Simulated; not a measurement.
# CsO2Cu3, r2SCAN +U: a self-consistent calculation at fixed positions

Program: an electronic-structure code (development build), plane waves with its own PAW datasets. The cell matches entry 1534985 of the Crystallography Open Database, at 1.044 times its volume per atom.

## Input

Lengths are in Å, energies in eV and positions fractional. Keys for the starting density, mixing and convergence are left out.

```yaml
crystal:
  lattice:
    - [5.32642659, 0.0, 0.0]
    - [-2.66321329, 4.61281732, 0.0]
    - [0.0, 0.0, 5.52122162]
  atoms:
    - { symbol: Cs, position: [0.0, 0.0, 0.5] }
    - { symbol: O, position: [0.3333, 0.6667, 0.19] }
    - { symbol: O, position: [0.6667, 0.3333, 0.81] }
    - { symbol: Cu, position: [0.5, 0.5, 0.0] }
    - { symbol: Cu, position: [0.5, 0.0, 0.0] }
    - { symbol: Cu, position: [0.0, 0.5, 0.0] }
kpoints:
  mp_grid: { grid: [4, 4, 3], shift: [0.0, 0.0, 0.0] }
magnetization:
  spin_polarized: true
scf:
  occupations: { method: fermi_dirac, width: 0.0285 }
hamiltonian:
  pseudopotentials: { kind: paw }
  xc: r2scan
  hubbard:
    projectors: all-electron-ortho-atomic
    sites: [{ species: Cu, l: d, u_eff: 5.91 }]
basis:
  ecutwfc: 500
```

## Result

- Free energy: -26714.1269 eV per cell, -4452.3545 eV per atom (its zero depends on the PAW datasets)
- Energy extrapolated to zero smearing: -26714.1269 eV per cell
- Valence electrons: 78
- k-points at the start of the run: 17
- Spin: collinear, with every site's spin moment under 0.01 μB

Electrons near each atom are the smooth valence density's integral over a sphere (radii in Å: Cs 1.40, O 0.95, Cu 1.40). The spheres may overlap, only waves up to 11 Å⁻¹ are summed, and the values aren't ionic charges.

| Atom | Electrons |
|---|---|
| Cs 1 | 6.70 |
| O 2 | 5.66 |
| O 3 | 5.66 |
| Cu 4 | 19.07 |
| Cu 5 | 19.07 |
| Cu 6 | 19.07 |

Long-wave Fourier components of the smooth valence density, as its integral over the cell times exp(-iG·r), in electrons:

| h k l | d, Å | Re | Im |
|---|---|---|---|
| 0 0 1 | 5.521 | 50.0 | 0.00 |
| 1 -1 0 | 4.613 | -16.8 | 0.00 |
| 0 1 0 | 4.613 | -16.8 | 0.00 |
| 1 0 0 | 4.613 | -16.8 | 0.00 |
| 1 -1 1 | 3.540 | -13.4 | 0.00 |
| 1 -1 -1 | 3.540 | -29.2 | 0.00 |
| 0 1 1 | 3.540 | -13.4 | 0.00 |
| 0 1 -1 | 3.540 | -29.2 | 0.00 |
| 1 0 1 | 3.540 | -29.2 | 0.00 |
| 1 0 -1 | 3.540 | -13.4 | 0.00 |
| 0 0 2 | 2.761 | 38.4 | 0.00 |
| 1 -2 0 | 2.663 | -3.38 | 0.00 |
| 2 -1 0 | 2.663 | -3.38 | 0.00 |
| 1 1 0 | 2.663 | -3.38 | 0.00 |

This state isn't known to be the ground state.
